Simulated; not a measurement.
# Ge2Ag2K, r2SCAN with spin-orbit coupling: a self-consistent calculation at fixed positions

Program: an electronic-structure code (development build), plane waves with its own PAW datasets. The cell is a known structure type with other elements put in, then strained and with its atoms displaced. It was generated, and needn't be a real material.

## Input

Lengths are in Å, energies in eV and positions fractional. Keys for the starting density, mixing and convergence are left out.

```yaml
crystal:
  lattice:
    - [0.01107, 4.693118, -0.002934]
    - [4.700091, 0.01107, -0.068616]
    - [2.435657, 2.355518, -5.507852]
  atoms:
    - { symbol: Ge, position: [0.365233, 0.369899, 0.250093] }
    - { symbol: Ge, position: [0.619596, 0.621531, 0.760003] }
    - { symbol: Ag, position: [0.754145, 0.26693, 0.489359] }
    - { symbol: Ag, position: [0.236836, 0.716128, 0.523819] }
    - { symbol: K, position: [0.994022, 0.991811, 0.998082] }
kpoints:
  mp_grid: { grid: [4, 4, 4], shift: [0.5, 0.0, 0.5] }
magnetization:
  noncollinear: true
  spin_orbit: true
scf:
  occupations: { method: cold, width: 0.0495 }
hamiltonian:
  pseudopotentials: { kind: paw_fr }
  xc: r2scan
basis:
  ecutwfc: 500
```

## Result

- Free energy: -25334.6435 eV per cell, -5066.9287 eV per atom (its zero depends on the PAW datasets)
- Energy extrapolated to zero smearing: -25334.6436 eV per cell
- Valence electrons: 75
- k-points at the start of the run: 32
- Spin: spinor wavefunctions, with every site's spin moment under 0.01 μB

Electrons near each atom are the smooth valence density's integral over a sphere (radii in Å: Ge 1.40, Ag 1.40, K 1.40). The spheres may overlap, only waves up to 11 Å⁻¹ are summed, and the values aren't ionic charges.

| Atom | Electrons |
|---|---|
| Ge 1 | 12.79 |
| Ge 2 | 12.80 |
| Ag 3 | 18.05 |
| Ag 4 | 18.05 |
| K 5 | 7.84 |

Long-wave Fourier components of the smooth valence density, as its integral over the cell times exp(-iG·r), in electrons:

| h k l | d, Å | Re | Im |
|---|---|---|---|
| 0 0 1 | 5.470 | -25.0 | 1.43 |
| 0 1 1 | 4.364 | -8.71 | 0.51 |
| 1 0 1 | 4.315 | -8.74 | 0.03 |
| 1 0 0 | 4.311 | -7.74 | -0.47 |
| 0 1 0 | 4.272 | -14.4 | -0.36 |
| 1 1 1 | 3.328 | -1.10 | 0.34 |
| 1 -1 0 | 3.313 | -1.05 | 1.02 |
| 0 1 2 | 2.923 | 18.8 | -0.13 |
| 1 0 2 | 2.881 | 13.1 | 0.32 |
| 1 0 -1 | 2.878 | 13.9 | 0.88 |
| 1 1 2 | 2.871 | 30.8 | 0.53 |
| 1 -1 -1 | 2.859 | 29.6 | 0.29 |
| 0 1 -1 | 2.841 | 24.0 | 1.55 |
| 1 1 0 | 2.817 | 27.8 | 2.31 |

This state isn't known to be the ground state.
